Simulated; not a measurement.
# B4Ru2Pr2Co2Sb2S2, PBE: a self-consistent calculation at fixed positions

Program: an electronic-structure code (development build), plane waves with its own PAW datasets. The cell is a stack of two films. It was generated, and needn't be a real material.

## Input

Lengths are in Å, energies in eV and positions fractional. Keys for the starting density, mixing and convergence are left out.

```yaml
crystal:
  lattice:
    - [6.852053, 0.002931, -0.001464]
    - [-0.442133, 3.874003, -0.001981]
    - [-0.001881, -0.004705, 8.780347]
  atoms:
    - { symbol: B, position: [0.736082, 0.14115, 0.381213] }
    - { symbol: B, position: [0.558416, 0.073466, 0.126977] }
    - { symbol: Ru, position: [0.032641, 0.208035, 0.378558] }
    - { symbol: Ru, position: [0.255948, 0.973532, 0.129306] }
    - { symbol: Pr, position: [0.444069, 0.519852, 0.378563] }
    - { symbol: Pr, position: [0.832438, 0.689259, 0.135458] }
    - { symbol: B, position: [0.128629, 0.777132, 0.392754] }
    - { symbol: B, position: [0.146343, 0.455453, 0.126839] }
    - { symbol: Co, position: [0.81668, 0.561174, 0.576287] }
    - { symbol: Co, position: [0.306149, 0.055987, 0.786101] }
    - { symbol: Sb, position: [0.183057, 0.559372, 0.932575] }
    - { symbol: Sb, position: [0.682477, 0.075353, 0.895261] }
    - { symbol: S, position: [0.452778, 0.55317, 0.649422] }
    - { symbol: S, position: [0.939037, 0.064418, 0.695456] }
kpoints:
  mp_grid: { grid: [3, 5, 2], shift: [0.0, 0.0, 0.0] }
magnetization:
  spin_polarized: false
scf:
  occupations: { method: fermi_dirac }
  lower_state_search: "off"
hamiltonian:
  pseudopotentials: { kind: paw }
  xc: pbe
basis:
  ecutwfc: 420
```

## Result

- Free energy: -51268.6149 eV per cell, -3662.0439 eV per atom (its zero depends on the PAW datasets)
- Energy extrapolated to zero smearing: -51268.1983 eV per cell
- Valence electrons: 146
- k-points at the start of the run: 16
- Spin: not polarised

Electrons near each atom are the smooth valence density's integral over a sphere (radii in Å: B 1.15, Ru 1.40, Pr 1.40, Co 1.39, Sb 1.40, S 1.32). The spheres may overlap, only waves up to 11 Å⁻¹ are summed, and the values aren't ionic charges.

| Atom | Electrons |
|---|---|
| B 1 | 2.65 |
| B 2 | 2.79 |
| Ru 3 | 15.55 |
| Ru 4 | 15.68 |
| Pr 5 | 10.67 |
| Pr 6 | 10.65 |
| B 7 | 2.98 |
| B 8 | 3.61 |
| Co 9 | 16.45 |
| Co 10 | 16.64 |
| Sb 11 | 13.87 |
| Sb 12 | 13.26 |
| S 13 | 5.44 |
| S 14 | 5.33 |

Long-wave Fourier components of the smooth valence density, as its integral over the cell times exp(-iG·r), in electrons:

| h k l | d, Å | Re | Im |
|---|---|---|---|
| 0 0 1 | 8.780 | 6.22 | 1.68 |
| 1 0 0 | 6.808 | 10.2 | -12.1 |
| 1 0 -1 | 5.382 | -3.66 | -7.93 |
| 1 0 1 | 5.379 | -9.92 | -26.6 |
| 0 0 2 | 4.390 | 1.00 | 7.42 |
| 0 1 0 | 3.874 | 5.10 | -3.01 |
| 1 0 -2 | 3.691 | -4.41 | 17.5 |
| 1 0 2 | 3.689 | 19.8 | 10.2 |
| 0 1 -1 | 3.546 | 18.5 | 0.78 |
| 1 -1 0 | 3.544 | -2.15 | -11.7 |
| 0 1 1 | 3.543 | 23.5 | 9.73 |
| 2 0 0 | 3.404 | -27.3 | 9.68 |
| 1 -1 1 | 3.287 | -12.7 | -9.25 |
| 1 -1 -1 | 3.285 | -27.2 | 9.03 |

This state isn't known to be the ground state.
